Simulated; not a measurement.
# Ta3Sn8, PBE: a self-consistent calculation at fixed positions

Program: an electronic-structure code (development build), plane waves with its own PAW datasets. The cell is a crystal's, with a point defect. It was generated, and needn't be a real material.

## Input

Lengths are in Å, energies in eV and positions fractional. Keys for the starting density, mixing and convergence are left out.

```yaml
crystal:
  lattice:
    - [0.169988, 5.964896, 0.023351]
    - [0.064726, -2.942664, 9.504038]
    - [5.06921, 3.130462, 0.088194]
  atoms:
    - { symbol: Ta, position: [0.1151, 0.223173, 0.012909] }
    - { symbol: Ta, position: [0.93196, 0.741483, 0.947943] }
    - { symbol: Ta, position: [0.085761, 0.24742, 0.516548] }
    - { symbol: Sn, position: [0.822736, 0.004627, 0.351364] }
    - { symbol: Sn, position: [0.191598, 0.992529, 0.691816] }
    - { symbol: Sn, position: [0.424884, 0.501936, 0.183154] }
    - { symbol: Sn, position: [0.160889, 0.490482, 0.775799] }
    - { symbol: Sn, position: [0.40003, 0.830792, 0.03359] }
    - { symbol: Sn, position: [0.614754, 0.168606, 0.99219] }
    - { symbol: Sn, position: [0.844376, 0.685628, 0.519533] }
    - { symbol: Sn, position: [0.63703, 0.335188, 0.497594] }
kpoints:
  mp_grid: { grid: [4, 2, 4], shift: [0.0, 0.5, 0.5] }
magnetization:
  spin_polarized: false
scf:
  occupations: { method: fermi_dirac, width: 0.131 }
  lower_state_search: "off"
hamiltonian:
  pseudopotentials: { kind: paw }
  xc: pbe
basis:
  ecutwfc: 420
```

## Result

- Free energy: -77987.2556 eV per cell, -7089.7505 eV per atom (its zero depends on the PAW datasets)
- Energy extrapolated to zero smearing: -77987.0480 eV per cell
- Valence electrons: 151
- k-points at the start of the run: 16
- Spin: not polarised

Electrons near each atom are the smooth valence density's integral over a sphere (radii in Å: Ta 1.40, Sn 1.40). The spheres may overlap, only waves up to 11 Å⁻¹ are summed, and the values aren't ionic charges.

| Atom | Electrons |
|---|---|
| Ta 1 | 11.22 |
| Ta 2 | 11.00 |
| Ta 3 | 11.21 |
| Sn 4 | 12.31 |
| Sn 5 | 12.34 |
| Sn 6 | 12.19 |
| Sn 7 | 12.29 |
| Sn 8 | 12.14 |
| Sn 9 | 12.30 |
| Sn 10 | 12.18 |
| Sn 11 | 12.22 |

Long-wave Fourier components of the smooth valence density, as its integral over the cell times exp(-iG·r), in electrons:

| h k l | d, Å | Re | Im |
|---|---|---|---|
| 0 1 0 | 9.512 | 2.54 | -11.5 |
| 1 0 1 | 5.087 | 2.41 | 0.17 |
| 1 -1 1 | 5.030 | 0.19 | -0.01 |
| 0 0 1 | 4.976 | 4.94 | 5.13 |
| 1 -1 0 | 4.834 | 10.9 | 1.07 |
| 1 0 0 | 4.811 | 11.2 | -3.85 |
| 0 2 0 | 4.756 | -9.07 | -1.52 |
| 0 1 1 | 4.466 | 2.89 | 7.15 |
| 0 1 -1 | 4.355 | 6.20 | 8.88 |
| 1 1 1 | 4.087 | 4.30 | -11.9 |
| 1 -2 1 | 3.999 | 11.6 | 1.66 |
| 1 -2 0 | 3.938 | -19.9 | -4.14 |
| 1 1 0 | 3.901 | 2.31 | 8.35 |
| 0 2 1 | 3.492 | -8.54 | -5.51 |

This state isn't known to be the ground state.
